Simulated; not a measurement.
# Ru12Ce, a composed functional: a self-consistent calculation at fixed positions

Program: an electronic-structure code (development build), plane waves with its own PAW datasets. The system is an isolated atom, molecule or cluster in a periodic box.

## Input

Lengths are in Å, energies in eV and positions fractional. Keys for the starting density, mixing and convergence are left out.

```yaml
crystal:
  lattice:
    - [12.633258, 0.0, 0.0]
    - [0.0, 12.633258, 0.0]
    - [0.0, 0.0, 12.633258]
  atoms:
    - { symbol: Ru, position: [0.720785375, 0.426404875, 0.426404875] }
    - { symbol: Ru, position: [0.573595125, 0.279214625, 0.426404875] }
    - { symbol: Ru, position: [0.573595125, 0.426404875, 0.279214625] }
    - { symbol: Ru, position: [0.426404875, 0.720785375, 0.426404875] }
    - { symbol: Ru, position: [0.426404875, 0.573595125, 0.279214625] }
    - { symbol: Ru, position: [0.279214625, 0.573595125, 0.426404875] }
    - { symbol: Ru, position: [0.426404875, 0.426404875, 0.720785375] }
    - { symbol: Ru, position: [0.426404875, 0.279214625, 0.573595125] }
    - { symbol: Ru, position: [0.279214625, 0.426404875, 0.573595125] }
    - { symbol: Ce, position: [0.5, 0.5, 0.5] }
    - { symbol: Ru, position: [0.720785375, 0.573595125, 0.573595125] }
    - { symbol: Ru, position: [0.573595125, 0.573595125, 0.720785375] }
    - { symbol: Ru, position: [0.573595125, 0.720785375, 0.573595125] }
kpoints:
  mp_grid: { grid: [1, 1, 1], shift: [0.0, 0.0, 0.0] }
magnetization:
  spin_polarized: false
scf:
  occupations: { method: fermi_dirac, width: 0.0974 }
  lower_state_search: standard
hamiltonian:
  pseudopotentials: { kind: paw }
  xc: { exchange: r2scan, correlation: pbesol }
basis:
  ecutwfc: 500
```

## Result

- Free energy: -77336.9806 eV per cell, -5948.9985 eV per atom (its zero depends on the PAW datasets)
- Energy extrapolated to zero smearing: -77336.4446 eV per cell
- Valence electrons: 204
- k-points at the start of the run: 1
- Spin: not polarised

Electrons near each atom are the smooth valence density's integral over a sphere (radii in Å: Ru 1.40, Ce 1.40). The spheres may overlap, only waves up to 11 Å⁻¹ are summed, and the values aren't ionic charges.

| Atom | Electrons |
|---|---|
| Ru 1 | 14.87 |
| Ru 2 | 14.87 |
| Ru 3 | 14.87 |
| Ru 4 | 14.87 |
| Ru 5 | 14.87 |
| Ru 6 | 14.87 |
| Ru 7 | 14.87 |
| Ru 8 | 14.87 |
| Ru 9 | 14.87 |
| Ce 10 | 9.30 |
| Ru 11 | 14.87 |
| Ru 12 | 14.87 |
| Ru 13 | 14.87 |

Long-wave Fourier components of the smooth valence density, as its integral over the cell times exp(-iG·r), in electrons:

| h k l | d, Å | Re | Im |
|---|---|---|---|
| 0 0 1 | 12.633 | -134 | 0.00 |
| 0 1 0 | 12.633 | -134 | 0.00 |
| 1 0 0 | 12.633 | -134 | 0.00 |
| 0 1 1 | 8.933 | 78.6 | 0.00 |
| 0 1 -1 | 8.933 | 78.6 | 0.00 |
| 1 0 1 | 8.933 | 78.6 | 0.00 |
| 1 0 -1 | 8.933 | 78.6 | 0.00 |
| 1 1 0 | 8.933 | 78.6 | 0.00 |
| 1 -1 0 | 8.933 | 78.6 | 0.00 |
| 1 1 1 | 7.294 | -36.1 | -34.0 |
| 1 1 -1 | 7.294 | -36.1 | 34.0 |
| 1 -1 1 | 7.294 | -36.1 | 34.0 |
| 1 -1 -1 | 7.294 | -36.1 | -34.0 |
| 0 0 2 | 6.317 | 24.7 | 0.00 |

This state isn't known to be the ground state.
